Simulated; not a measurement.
# Fe2K2S4, r2SCAN: a self-consistent calculation at fixed positions

Program: an electronic-structure code (development build), plane waves with its own PAW datasets. The cell matches entry 1008338 of the Crystallography Open Database, at 1.007 times its volume per atom.

## Input

Lengths are in Å, energies in eV and positions fractional. Keys for the starting density, mixing and convergence are left out.

```yaml
crystal:
  lattice:
    - [3.55009659, 5.66441865, 0.0]
    - [3.55009659, -5.66441865, 0.0]
    - [2.12977731, 0.0, -4.96915298]
  atoms:
    - { symbol: Fe, position: [0.99668, 0.00332, 0.75] }
    - { symbol: Fe, position: [0.00332, 0.99668, 0.25] }
    - { symbol: K, position: [0.3572, 0.6428, 0.75] }
    - { symbol: K, position: [0.6428, 0.3572, 0.25] }
    - { symbol: S, position: [0.3058, 0.0862, 0.8932] }
    - { symbol: S, position: [0.9138, 0.6942, 0.6068] }
    - { symbol: S, position: [0.6942, 0.9138, 0.1068] }
    - { symbol: S, position: [0.0862, 0.3058, 0.3932] }
kpoints:
  mp_grid: { grid: [3, 3, 4], shift: [0.0, 0.0, 0.5] }
magnetization:
  spin_polarized: true
scf:
  occupations: { method: fermi_dirac }
hamiltonian:
  pseudopotentials: { kind: paw }
  xc: r2scan
basis:
  ecutwfc: 500
```

## Result

- Free energy: -15688.3383 eV per cell, -1961.0423 eV per atom (its zero depends on the PAW datasets)
- Energy extrapolated to zero smearing: -15688.3378 eV per cell
- Valence electrons: 74
- k-points at the start of the run: 18 (the crystal's symmetry wasn't imposed)
- Spin: collinear
- Total spin moment of the cell: about 0.0 μB

Electrons near each atom are the smooth valence density's integral over a sphere (radii in Å: Fe 1.40, K 1.40, S 1.32). The spheres may overlap, only waves up to 11 Å⁻¹ are summed, and the values aren't ionic charges. The spin moments are the program's own, from other spheres that don't overlap.

| Atom | Electrons | Spin moment, μB |
|---|---|---|
| Fe 1 | 15.83 | 3.26 |
| Fe 2 | 15.83 | -3.26 |
| K 3 | 7.82 | 0.00 |
| K 4 | 7.82 | 0.00 |
| S 5 | 5.41 | 0.00 |
| S 6 | 5.41 | 0.00 |
| S 7 | 5.41 | 0.00 |
| S 8 | 5.41 | 0.00 |

Long-wave Fourier components of the smooth valence density, as its integral over the cell times exp(-iG·r), in electrons:

| h k l | d, Å | Re | Im |
|---|---|---|---|
| 1 -1 0 | 5.664 | 28.9 | 0.00 |
| 0 1 0 | 5.655 | 24.3 | 0.00 |
| 1 0 0 | 5.655 | 24.3 | 0.00 |
| 0 1 1 | 4.590 | -3.98 | 0.00 |
| 1 0 1 | 4.590 | 3.98 | 0.00 |
| 1 -1 1 | 3.736 | -3.84 | 0.00 |
| 1 -1 -1 | 3.736 | 3.84 | 0.00 |
| 1 -2 0 | 3.268 | 31.3 | 0.00 |
| 2 -1 0 | 3.268 | 31.3 | 0.00 |
| 1 1 0 | 3.263 | 25.1 | 0.00 |
| 0 1 -1 | 3.226 | 15.1 | 0.00 |
| 1 0 -1 | 3.226 | -15.1 | 0.00 |
| 1 -2 -1 | 3.018 | 1.97 | 0.00 |
| 2 -1 1 | 3.018 | -1.97 | 0.00 |

This state isn't known to be the ground state.
